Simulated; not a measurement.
# Cs2Lu2Ag2Se6, PBE: a self-consistent calculation at fixed positions

Program: an electronic-structure code (development build), plane waves with its own PAW datasets. The cell is a known structure type with other elements put in, at an estimated volume. It was generated, and needn't be a real material.

## Input

Lengths are in Å, energies in eV and positions fractional. Keys for the starting density, mixing and convergence are left out.

```yaml
crystal:
  lattice:
    - [4.302802, 0.0, 0.0]
    - [2.151401, -7.63108, 0.0]
    - [0.0, 0.0, -11.062888]
  atoms:
    - { symbol: Cs, position: [0.74604, 0.50792, 0.75] }
    - { symbol: Cs, position: [0.25396, 0.49208, 0.25] }
    - { symbol: Lu, position: [0.0, 0.0, 0.0] }
    - { symbol: Lu, position: [0.0, 0.0, 0.5] }
    - { symbol: Ag, position: [0.45827, 0.08346, 0.75] }
    - { symbol: Ag, position: [0.54173, 0.91654, 0.25] }
    - { symbol: Se, position: [0.06557, 0.86886, 0.75] }
    - { symbol: Se, position: [0.93443, 0.13114, 0.25] }
    - { symbol: Se, position: [0.37264, 0.25472, 0.95863] }
    - { symbol: Se, position: [0.62736, 0.74528, 0.45863] }
    - { symbol: Se, position: [0.62736, 0.74528, 0.04137] }
    - { symbol: Se, position: [0.37264, 0.25472, 0.54137] }
kpoints:
  mp_grid: { grid: [4, 3, 2], shift: [0.0, 0.5, 0.5] }
magnetization:
  spin_polarized: false
scf:
  occupations: { method: fermi_dirac }
  lower_state_search: "off"
hamiltonian:
  pseudopotentials: { kind: paw }
  xc: pbe
basis:
  ecutwfc: 420
```

## Result

- Free energy: -88814.8754 eV per cell, -7401.2396 eV per atom (its zero depends on the PAW datasets)
- Energy extrapolated to zero smearing: -88814.7183 eV per cell
- Valence electrons: 202
- k-points at the start of the run: 7
- Spin: not polarised

Electrons near each atom are the smooth valence density's integral over a sphere (radii in Å: Cs 1.40, Lu 1.40, Ag 1.40, Se 1.40). The spheres may overlap, only waves up to 11 Å⁻¹ are summed, and the values aren't ionic charges.

| Atom | Electrons |
|---|---|
| Cs 1 | 6.71 |
| Cs 2 | 6.71 |
| Lu 3 | 22.66 |
| Lu 4 | 22.66 |
| Ag 5 | 18.04 |
| Ag 6 | 18.04 |
| Se 7 | 14.98 |
| Se 8 | 14.98 |
| Se 9 | 14.96 |
| Se 10 | 14.96 |
| Se 11 | 14.96 |
| Se 12 | 14.96 |

Long-wave Fourier components of the smooth valence density, as its integral over the cell times exp(-iG·r), in electrons:

| h k l | d, Å | Re | Im |
|---|---|---|---|
| 0 1 0 | 7.631 | 80.7 | 0.00 |
| 0 1 1 | 6.282 | 10.1 | 0.00 |
| 0 1 -1 | 6.282 | -10.1 | 0.00 |
| 0 0 2 | 5.531 | 18.7 | 0.00 |
| 0 1 2 | 4.479 | 5.02 | 0.00 |
| 0 1 -2 | 4.479 | 5.02 | 0.00 |
| 1 0 0 | 4.141 | -2.10 | 0.00 |
| 1 1 0 | 4.141 | -2.10 | 0.00 |
| 1 0 1 | 3.878 | 17.9 | 0.00 |
| 1 0 -1 | 3.878 | -17.9 | 0.00 |
| 1 1 1 | 3.878 | -17.9 | 0.00 |
| 1 1 -1 | 3.878 | 17.9 | 0.00 |
| 0 2 0 | 3.816 | 10.1 | 0.00 |
| 0 2 1 | 3.607 | 0.38 | 0.00 |

This state isn't known to be the ground state.
